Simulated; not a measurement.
# Rh2Bi2, a composed functional: a self-consistent calculation at fixed positions

Program: an electronic-structure code (development build), plane waves with its own PAW datasets. The cell is strained, with displaced atoms. It was generated, and needn't be a real material.

## Input

Lengths are in Å, energies in eV and positions fractional. Keys for the starting density, mixing and convergence are left out.

```yaml
crystal:
  lattice:
    - [4.186708, 0.001978, 0.000936]
    - [-2.091641, 3.624241, -0.001327]
    - [0.001295, -0.001373, 5.789447]
  atoms:
    - { symbol: Rh, position: [0.994182, 0.999342, 0.002838] }
    - { symbol: Rh, position: [0.014637, 0.027204, 0.467197] }
    - { symbol: Bi, position: [0.359493, 0.662226, 0.263043] }
    - { symbol: Bi, position: [0.673891, 0.347325, 0.767547] }
kpoints:
  mp_grid: { grid: [3, 3, 2], shift: [0, 0, 0] }
magnetization:
  spin_polarized: false
scf:
  occupations: { method: fermi_dirac }
hamiltonian:
  pseudopotentials: { kind: paw }
  xc:
    exchange: pbe
    correlation: pbe
    exx: [{ coeff: 0.323, omega: 0.949 }, { coeff: 0.038 }]
basis:
  ecutwfc: 420
```

## Result

The hybrid ran on the mesh above. Its free energy and density were then corrected to a 5×5×3 mesh, by adding the change that a PBE run showed between the two meshes.

- Free energy: -37612.5956 eV per cell, -9403.1489 eV per atom (its zero depends on the PAW datasets)
- Valence electrons: 64
- k-points at the start of the run: 10
- Spin: not polarised

Electrons near each atom are the smooth valence density's integral over a sphere (radii in Å: Rh 1.40, Bi 1.40). The spheres may overlap, only waves up to 11 Å⁻¹ are summed, and the values aren't ionic charges.

| Atom | Electrons |
|---|---|
| Rh 1 | 16.34 |
| Rh 2 | 16.36 |
| Bi 3 | 12.93 |
| Bi 4 | 12.82 |

Long-wave Fourier components of the smooth valence density, as its integral over the cell times exp(-iG·r), in electrons:

| h k l | d, Å | Re | Im |
|---|---|---|---|
| 0 0 1 | 5.789 | 0.66 | -3.36 |
| 1 0 0 | 3.627 | 14.3 | 0.41 |
| 0 1 0 | 3.625 | 14.2 | -1.75 |
| 1 -1 0 | 3.624 | 17.2 | 1.94 |
| 1 0 1 | 3.074 | -13.2 | 1.67 |
| 1 0 -1 | 3.074 | 13.8 | 3.73 |
| 0 1 -1 | 3.073 | -12.8 | 3.42 |
| 1 -1 1 | 3.073 | 14.9 | -5.45 |
| 0 1 1 | 3.072 | 13.2 | -2.20 |
| 1 -1 -1 | 3.071 | -14.8 | 1.62 |
| 0 0 2 | 2.895 | 5.13 | 6.76 |
| 1 0 2 | 2.263 | 21.0 | 0.89 |
| 0 1 -2 | 2.263 | 20.2 | -3.17 |
| 1 -1 2 | 2.263 | 19.4 | 2.57 |

This state isn't known to be the ground state.
